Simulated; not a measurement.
# Cm2O4, r2SCAN: a self-consistent calculation at fixed positions

Program: an electronic-structure code (development build), plane waves with its own PAW datasets. The cell matches entry 9009009 of the Crystallography Open Database, at 0.985 times its volume per atom.

## Input

Lengths are in Å, energies in eV and positions fractional. Keys for the starting density, mixing and convergence are left out.

```yaml
crystal:
  lattice:
    - [0.0, 2.67268, 2.67268]
    - [2.67268, 0.0, 2.67268]
    - [5.34536, 5.34536, 0.0]
  atoms:
    - { symbol: Cm, position: [0.0, 0.0, 0.0], spin: 7.0 }
    - { symbol: Cm, position: [0.0, 0.0, 0.5], spin: 7.0 }
    - { symbol: O, position: [0.25, 0.25, 0.125] }
    - { symbol: O, position: [0.25, 0.25, 0.625] }
    - { symbol: O, position: [0.75, 0.75, 0.375] }
    - { symbol: O, position: [0.75, 0.75, 0.875] }
kpoints:
  mp_grid: { grid: [6, 6, 3], shift: [0.0, 0.0, 0.5] }
magnetization:
  spin_polarized: true
scf:
  occupations: { method: methfessel_paxton, width: 0.2796 }
hamiltonian:
  pseudopotentials: { kind: paw }
  xc: r2scan
basis:
  ecutwfc: 500
```

## Result

- Free energy: -34680.8062 eV per cell, -5780.1344 eV per atom (its zero depends on the PAW datasets)
- Energy extrapolated to zero smearing: -34680.8042 eV per cell
- Valence electrons: 60
- k-points at the start of the run: 56 (the crystal's symmetry wasn't imposed)
- Spin: collinear
- Total spin moment of the cell: about 12.0 μB

Electrons near each atom are the smooth valence density's integral over a sphere (radii in Å: Cm 1.40, O 0.95). The spheres may overlap, only waves up to 11 Å⁻¹ are summed, and the values aren't ionic charges. The spin moments are the program's own, from other spheres that don't overlap.

| Atom | Electrons | Spin moment, μB |
|---|---|---|
| Cm 1 | 15.48 | 5.85 |
| Cm 2 | 15.48 | 5.85 |
| O 3 | 5.74 | -0.16 |
| O 4 | 5.74 | -0.16 |
| O 5 | 5.74 | -0.16 |
| O 6 | 5.74 | -0.16 |

Long-wave Fourier components of the smooth valence density, as its integral over the cell times exp(-iG·r), in electrons:

| h k l | d, Å | Re | Im |
|---|---|---|---|
| 0 0 2 | 3.086 | 19.6 | 0.00 |
| 1 0 0 | 3.086 | 19.6 | 0.00 |
| 1 1 2 | 3.086 | 19.6 | 0.00 |
| 0 1 0 | 3.086 | 19.6 | 0.00 |
| 1 -1 0 | 1.890 | 20.9 | 0.00 |
| 1 0 -2 | 1.890 | 20.9 | 0.00 |
| 1 1 4 | 1.890 | 20.9 | 0.00 |
| 2 1 2 | 1.890 | 20.9 | 0.00 |
| 0 1 -2 | 1.890 | 20.9 | 0.00 |
| 1 2 2 | 1.890 | 20.9 | 0.00 |
| 0 1 4 | 1.612 | 6.60 | 0.00 |
| 0 2 2 | 1.612 | 6.60 | 0.00 |
| 1 0 4 | 1.612 | 6.60 | 0.00 |
| 1 -1 2 | 1.612 | 6.60 | 0.00 |

This state isn't known to be the ground state. An open f shell has many self-consistent states, and a run often ends in a higher one.
